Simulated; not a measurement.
# NaGa2As2, LDA: a self-consistent calculation at fixed positions

Program: an electronic-structure code (development build), plane waves with its own PAW datasets. The cell is a known structure type with other elements put in, at an estimated volume. It was generated, and needn't be a real material.

## Input

Lengths are in Å, energies in eV and positions fractional. Keys for the starting density, mixing and convergence are left out.

```yaml
crystal:
  lattice:
    - [3.793044, 0.0, 0.0]
    - [-1.896522, 3.284874, 0.0]
    - [-1.896522, 1.094955, 8.704932]
  atoms:
    - { symbol: Na, position: [0.0, 0.0, 0.0] }
    - { symbol: Ga, position: [0.2103, 0.7897, 0.6309] }
    - { symbol: Ga, position: [0.7897, 0.2103, 0.3691] }
    - { symbol: As, position: [0.4074, 0.5926, 0.2222] }
    - { symbol: As, position: [0.5926, 0.4074, 0.7778] }
kpoints:
  mp_grid: { grid: [6, 6, 2], shift: [0.5, 0.5, 0.5] }
magnetization:
  spin_polarized: false
scf:
  occupations: { method: cold, width: 0.0164 }
  lower_state_search: "off"
hamiltonian:
  pseudopotentials: { kind: paw }
  xc: lda
basis:
  ecutwfc: 420
```

## Result

- Free energy: -18428.3654 eV per cell, -3685.6731 eV per atom (its zero depends on the PAW datasets)
- Energy extrapolated to zero smearing: -18428.3653 eV per cell
- Valence electrons: 65
- k-points at the start of the run: 21
- Spin: not polarised

Electrons near each atom are the smooth valence density's integral over a sphere (radii in Å: Na 1.40, Ga 1.40, As 1.40). The spheres may overlap, only waves up to 11 Å⁻¹ are summed, and the values aren't ionic charges.

| Atom | Electrons |
|---|---|
| Na 1 | 8.36 |
| Ga 2 | 11.98 |
| Ga 3 | 11.98 |
| As 4 | 14.09 |
| As 5 | 14.09 |

Long-wave Fourier components of the smooth valence density, as its integral over the cell times exp(-iG·r), in electrons:

| h k l | d, Å | Re | Im |
|---|---|---|---|
| 0 0 1 | 8.705 | -3.29 | 0.00 |
| 0 0 2 | 4.353 | -17.0 | 0.00 |
| 1 0 0 | 3.259 | -6.22 | 0.00 |
| 0 1 0 | 3.259 | -6.22 | 0.00 |
| 1 -1 -1 | 3.259 | -6.22 | 0.00 |
| 0 1 1 | 3.186 | -1.30 | 0.00 |
| 1 0 -1 | 3.186 | -1.30 | 0.00 |
| 1 -1 0 | 3.186 | -1.31 | 0.00 |
| 0 1 -1 | 2.934 | 2.69 | 0.00 |
| 1 0 1 | 2.934 | 2.69 | 0.00 |
| 1 -1 -2 | 2.934 | 2.67 | 0.00 |
| 0 0 3 | 2.902 | 10.6 | 0.00 |
| 0 1 2 | 2.781 | 41.4 | 0.00 |
| 1 0 -2 | 2.781 | 41.4 | 0.00 |

This state isn't known to be the ground state.
